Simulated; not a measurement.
# ReLuBa2O6, PBE +U: a self-consistent calculation at fixed positions

Program: an electronic-structure code (development build), plane waves with its own PAW datasets. The cell is a known structure type with other elements put in, at an estimated volume. It was generated, and needn't be a real material.

## Input

Lengths are in Å, energies in eV and positions fractional. Keys for the starting density, mixing and convergence are left out.

```yaml
crystal:
  lattice:
    - [0.0, 4.165627, 4.165627]
    - [4.165627, 0.0, 4.165627]
    - [4.165627, 4.165627, 0.0]
  atoms:
    - { symbol: Re, position: [0.0, 0.0, 0.0], spin: 2.0 }
    - { symbol: Lu, position: [0.5, 0.5, 0.5] }
    - { symbol: Ba, position: [0.25, 0.25, 0.25] }
    - { symbol: Ba, position: [0.75, 0.75, 0.75] }
    - { symbol: O, position: [0.76406589, 0.23593411, 0.23593411] }
    - { symbol: O, position: [0.23593411, 0.76406589, 0.76406589] }
    - { symbol: O, position: [0.23593411, 0.76406589, 0.23593411] }
    - { symbol: O, position: [0.76406589, 0.23593411, 0.76406589] }
    - { symbol: O, position: [0.23593411, 0.23593411, 0.76406589] }
    - { symbol: O, position: [0.76406589, 0.76406589, 0.23593411] }
kpoints:
  mp_grid: { grid: [4, 4, 4], shift: [0.0, 0.0, 0.0] }
magnetization:
  spin_polarized: true
scf:
  occupations: { method: fermi_dirac, width: 0.0137 }
hamiltonian:
  pseudopotentials: { kind: paw }
  xc: pbe
  hubbard:
    projectors: all-electron-ortho-atomic
    sites: [{ species: Re, l: d, u_eff: 2.36 }]
basis:
  ecutwfc: 420
```

## Result

- Free energy: -40913.3347 eV per cell, -4091.3335 eV per atom (its zero depends on the PAW datasets)
- Energy extrapolated to zero smearing: -40913.3335 eV per cell
- Valence electrons: 96
- k-points at the start of the run: 8
- Spin: collinear
- Total spin moment of the cell: about 2.0 μB

Electrons near each atom are the smooth valence density's integral over a sphere (radii in Å: Re 1.40, Lu 1.40, Ba 1.40, O 0.95). The spheres may overlap, only waves up to 11 Å⁻¹ are summed, and the values aren't ionic charges. The spin moments are the program's own, from other spheres that don't overlap.

| Atom | Electrons | Spin moment, μB |
|---|---|---|
| Re 1 | 14.35 | 0.95 |
| Lu 2 | 23.24 | 0.02 |
| Ba 3 | 7.37 | 0.01 |
| Ba 4 | 7.37 | 0.01 |
| O 5 | 5.73 | 0.02 |
| O 6 | 5.73 | 0.02 |
| O 7 | 5.73 | 0.02 |
| O 8 | 5.73 | 0.02 |
| O 9 | 5.73 | 0.02 |
| O 10 | 5.73 | 0.02 |

Eigenvalues of the Hubbard occupation matrices (spin up; spin down):

- Re 1 5d: 0.41 0.41 0.81 0.81 0.81; 0.29 0.29 0.29 0.38 0.38

Long-wave Fourier components of the smooth valence density, as its integral over the cell times exp(-iG·r), in electrons:

| h k l | d, Å | Re | Im |
|---|---|---|---|
| 0 0 1 | 4.810 | -6.79 | 0.00 |
| 0 1 0 | 4.810 | -6.79 | 0.00 |
| 1 0 0 | 4.810 | -6.79 | 0.00 |
| 1 1 1 | 4.810 | -6.79 | 0.00 |
| 0 1 1 | 4.166 | 30.3 | 0.00 |
| 1 0 1 | 4.166 | 30.3 | 0.00 |
| 1 1 0 | 4.166 | 30.3 | 0.00 |
| 0 1 -1 | 2.946 | 22.8 | 0.00 |
| 1 0 -1 | 2.946 | 22.8 | 0.00 |
| 1 1 2 | 2.946 | 22.8 | 0.00 |
| 1 2 1 | 2.946 | 22.8 | 0.00 |
| 1 -1 0 | 2.946 | 22.8 | 0.00 |
| 2 1 1 | 2.946 | 22.8 | 0.00 |
| 0 1 2 | 2.512 | -9.50 | 0.00 |

This state isn't known to be the ground state.
